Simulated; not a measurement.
# Yb4In2Ge4, PBE +U: a self-consistent calculation at fixed positions

Program: an electronic-structure code (development build), plane waves with its own PAW datasets. The cell is strained, with displaced atoms. It was generated, and needn't be a real material.

## Input

Lengths are in Å, energies in eV and positions fractional. Keys for the starting density, mixing and convergence are left out.

```yaml
crystal:
  lattice:
    - [7.279126, -0.218472, -0.106794]
    - [-0.218472, 7.108357, -0.114772]
    - [-0.063831, -0.0686, 4.47221]
  atoms:
    - { symbol: Yb, position: [0.182685, 0.681447, 0.473548] }
    - { symbol: Yb, position: [0.327568, 0.184251, 0.502449] }
    - { symbol: Yb, position: [0.82202, 0.315426, 0.502304] }
    - { symbol: Yb, position: [0.685139, 0.816901, 0.482685] }
    - { symbol: In, position: [0.981696, 0.009332, 0.985296] }
    - { symbol: In, position: [0.503323, 0.509113, 0.002873] }
    - { symbol: Ge, position: [0.397538, 0.869689, 0.979937] }
    - { symbol: Ge, position: [0.126459, 0.35697, 0.01309] }
    - { symbol: Ge, position: [0.622674, 0.134857, 0.999735] }
    - { symbol: Ge, position: [0.878401, 0.633329, 0.99869] }
kpoints:
  mp_grid: { grid: [3, 3, 4], shift: [0.5, 0.5, 0.5] }
magnetization:
  spin_polarized: true
scf:
  occupations: { method: fermi_dirac }
hamiltonian:
  pseudopotentials: { kind: paw }
  xc: pbe
  hubbard:
    projectors: all-electron-ortho-atomic
    sites: [{ species: Yb, l: f, u_eff: 5.15 }]
basis:
  ecutwfc: 420
```

## Result

- Free energy: -83559.0440 eV per cell, -8355.9044 eV per atom (its zero depends on the PAW datasets)
- Energy extrapolated to zero smearing: -83558.9755 eV per cell
- Valence electrons: 178
- k-points at the start of the run: 18
- Spin: collinear, with every site's spin moment under 0.01 μB

Electrons near each atom are the smooth valence density's integral over a sphere (radii in Å: Yb 1.40, In 1.40, Ge 1.40). The spheres may overlap, only waves up to 11 Å⁻¹ are summed, and the values aren't ionic charges.

| Atom | Electrons |
|---|---|
| Yb 1 | 22.13 |
| Yb 2 | 22.14 |
| Yb 3 | 22.17 |
| Yb 4 | 22.16 |
| In 5 | 11.54 |
| In 6 | 11.48 |
| Ge 7 | 13.04 |
| Ge 8 | 12.98 |
| Ge 9 | 13.08 |
| Ge 10 | 12.96 |

Long-wave Fourier components of the smooth valence density, as its integral over the cell times exp(-iG·r), in electrons:

| h k l | d, Å | Re | Im |
|---|---|---|---|
| 1 0 0 | 7.266 | -1.68 | 3.05 |
| 0 1 0 | 7.096 | 0.52 | -1.01 |
| 1 -1 0 | 5.240 | -15.8 | 3.38 |
| 1 1 0 | 4.928 | -18.0 | 1.10 |
| 0 0 1 | 4.469 | -12.8 | -3.49 |
| 1 0 -1 | 3.859 | 0.20 | 2.73 |
| 0 1 -1 | 3.839 | -2.87 | -3.09 |
| 1 0 1 | 3.756 | -1.64 | 0.38 |
| 0 1 1 | 3.727 | 4.05 | 2.76 |
| 2 0 0 | 3.633 | -25.2 | 3.73 |
| 0 2 0 | 3.548 | -36.7 | -2.45 |
| 1 -1 1 | 3.404 | 12.1 | 3.40 |
| 1 -1 -1 | 3.396 | 7.64 | 1.91 |
| 1 1 -1 | 3.384 | 4.12 | -2.74 |

This state isn't known to be the ground state.
